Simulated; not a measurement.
# In4S8Mn2, BLYP: a self-consistent calculation at fixed positions

Program: an electronic-structure code (development build), plane waves with its own PAW datasets. The cell is strained, with displaced atoms. It was generated, and needn't be a real material.

## Input

Lengths are in Å, energies in eV and positions fractional. Keys for the starting density, mixing and convergence are left out.

```yaml
crystal:
  lattice:
    - [-0.001999, 5.184337, 5.172877]
    - [5.234049, -0.009002, 5.17988]
    - [5.209339, 5.166629, 0.015708]
  atoms:
    - { symbol: In, position: [0.611259, 0.620832, 0.610487] }
    - { symbol: In, position: [0.134563, 0.61945, 0.600782] }
    - { symbol: In, position: [0.647345, 0.630369, 0.097463] }
    - { symbol: In, position: [0.625945, 0.091494, 0.642573] }
    - { symbol: S, position: [0.34795, 0.348491, 0.407486] }
    - { symbol: S, position: [0.395962, 0.876177, 0.865918] }
    - { symbol: S, position: [0.363075, 0.389064, 0.852104] }
    - { symbol: S, position: [0.879551, 0.358303, 0.87438] }
    - { symbol: S, position: [0.855927, 0.381274, 0.388429] }
    - { symbol: S, position: [0.875728, 0.869483, 0.866984] }
    - { symbol: S, position: [0.367005, 0.875392, 0.389358] }
    - { symbol: S, position: [0.867569, 0.856459, 0.405166] }
    - { symbol: Mn, position: [0.95775, 0.029307, 0.014582] }
    - { symbol: Mn, position: [0.271478, 0.240853, 0.229846] }
kpoints:
  mp_grid: { grid: [3, 3, 3], shift: [0.0, 0.0, 0.5] }
magnetization:
  spin_polarized: false
scf:
  occupations: { method: fermi_dirac, width: 0.0478 }
  lower_state_search: "off"
hamiltonian:
  pseudopotentials: { kind: paw }
  xc: blyp
total_charge: 2
basis:
  ecutwfc: 420
```

## Result

- Free energy: -37539.8954 eV per cell, -2681.4211 eV per atom (its zero depends on the PAW datasets)
- Energy extrapolated to zero smearing: -37539.8318 eV per cell
- Valence electrons: 128
- k-points at the start of the run: 14
- Spin: not polarised

Electrons near each atom are the smooth valence density's integral over a sphere (radii in Å: In 1.40, S 1.32, Mn 1.40). The spheres may overlap, only waves up to 11 Å⁻¹ are summed, and the values aren't ionic charges.

| Atom | Electrons |
|---|---|
| In 1 | 11.59 |
| In 2 | 11.60 |
| In 3 | 11.47 |
| In 4 | 11.64 |
| S 5 | 5.35 |
| S 6 | 5.38 |
| S 7 | 5.42 |
| S 8 | 5.54 |
| S 9 | 5.30 |
| S 10 | 5.41 |
| S 11 | 5.43 |
| S 12 | 5.45 |
| Mn 13 | 14.58 |
| Mn 14 | 14.51 |

Long-wave Fourier components of the smooth valence density, as its integral over the cell times exp(-iG·r), in electrons:

| h k l | d, Å | Re | Im |
|---|---|---|---|
| 0 1 0 | 6.009 | -0.19 | 1.28 |
| 1 0 0 | 5.998 | -4.10 | 5.57 |
| 1 1 1 | 5.995 | -2.89 | -2.61 |
| 0 0 1 | 5.971 | -2.81 | 4.16 |
| 0 1 1 | 5.223 | 0.50 | -5.69 |
| 1 0 1 | 5.180 | -0.47 | 2.66 |
| 1 1 0 | 5.168 | -4.50 | 1.79 |
| 1 -1 0 | 3.687 | 21.8 | 5.54 |
| 1 2 1 | 3.682 | 23.3 | -6.54 |
| 1 1 2 | 3.668 | 22.9 | -1.95 |
| 1 0 -1 | 3.666 | 22.2 | 7.29 |
| 2 1 1 | 3.662 | 22.9 | -1.64 |
| 0 1 -1 | 3.656 | 23.3 | -4.23 |
| 0 2 1 | 3.152 | 13.7 | 18.5 |

This state isn't known to be the ground state.
